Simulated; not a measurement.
# K2Sn2P2, Hartree-Fock: a self-consistent calculation at fixed positions

Program: an electronic-structure code (development build), plane waves with its own PAW datasets. The cell is a known structure type with other elements put in, then strained and with its atoms displaced. It was generated, and needn't be a real material.

## Input

Lengths are in Å, energies in eV and positions fractional. Keys for the starting density, mixing and convergence are left out.

```yaml
crystal:
  lattice:
    - [4.106777, -0.018412, -0.047844]
    - [-2.069334, 3.489047, 0.032795]
    - [-0.149479, 0.032013, 12.986771]
  atoms:
    - { symbol: K, position: [0.272695, 0.654311, 0.974939] }
    - { symbol: K, position: [0.687017, 0.319817, 0.47189] }
    - { symbol: Sn, position: [0.962182, 0.049448, 0.290379] }
    - { symbol: Sn, position: [0.966537, 0.962189, 0.819413] }
    - { symbol: P, position: [0.35781, 0.63991, 0.679536] }
    - { symbol: P, position: [0.65418, 0.308222, 0.162945] }
kpoints:
  mp_grid: { grid: [3, 3, 1], shift: [0, 0, 0] }
magnetization:
  spin_polarized: false
scf:
  occupations: { method: fermi_dirac }
hamiltonian:
  pseudopotentials: { kind: paw }
  xc: hf
basis:
  ecutwfc: 420
```

## Result

The hybrid ran on the mesh above. Its free energy and density were then corrected to a 5×5×2 mesh, by adding the change that a PBE run showed between the two meshes.

- Free energy: -16456.4529 eV per cell, -2742.7422 eV per atom (its zero depends on the PAW datasets)
- Valence electrons: 56
- k-points at the start of the run: 5
- Spin: not polarised

Electrons near each atom are the smooth valence density's integral over a sphere (radii in Å: K 1.40, Sn 1.40, P 1.39). The spheres may overlap, only waves up to 11 Å⁻¹ are summed, and the values aren't ionic charges.

| Atom | Electrons |
|---|---|
| K 1 | 7.90 |
| K 2 | 7.84 |
| Sn 3 | 12.05 |
| Sn 4 | 12.03 |
| P 5 | 4.16 |
| P 6 | 4.29 |

Long-wave Fourier components of the smooth valence density, as its integral over the cell times exp(-iG·r), in electrons:

| h k l | d, Å | Re | Im |
|---|---|---|---|
| 0 0 1 | 12.984 | 2.80 | -0.72 |
| 0 0 2 | 6.492 | -8.74 | 13.1 |
| 0 0 3 | 4.328 | -2.68 | 3.45 |
| 1 -1 0 | 3.550 | 7.28 | 4.42 |
| 1 0 0 | 3.522 | 12.1 | 3.76 |
| 0 1 0 | 3.480 | 9.73 | -1.46 |
| 1 -1 -1 | 3.444 | 1.35 | 3.14 |
| 1 0 -1 | 3.415 | -2.68 | -8.13 |
| 1 -1 1 | 3.405 | 0.68 | 6.07 |
| 1 0 1 | 3.385 | 8.21 | -9.00 |
| 0 1 1 | 3.365 | -8.58 | 8.23 |
| 0 1 -1 | 3.357 | 10.4 | 10.4 |
| 0 0 4 | 3.246 | 9.66 | -5.23 |
| 1 -1 -2 | 3.145 | -16.0 | -13.4 |

This state isn't known to be the ground state.
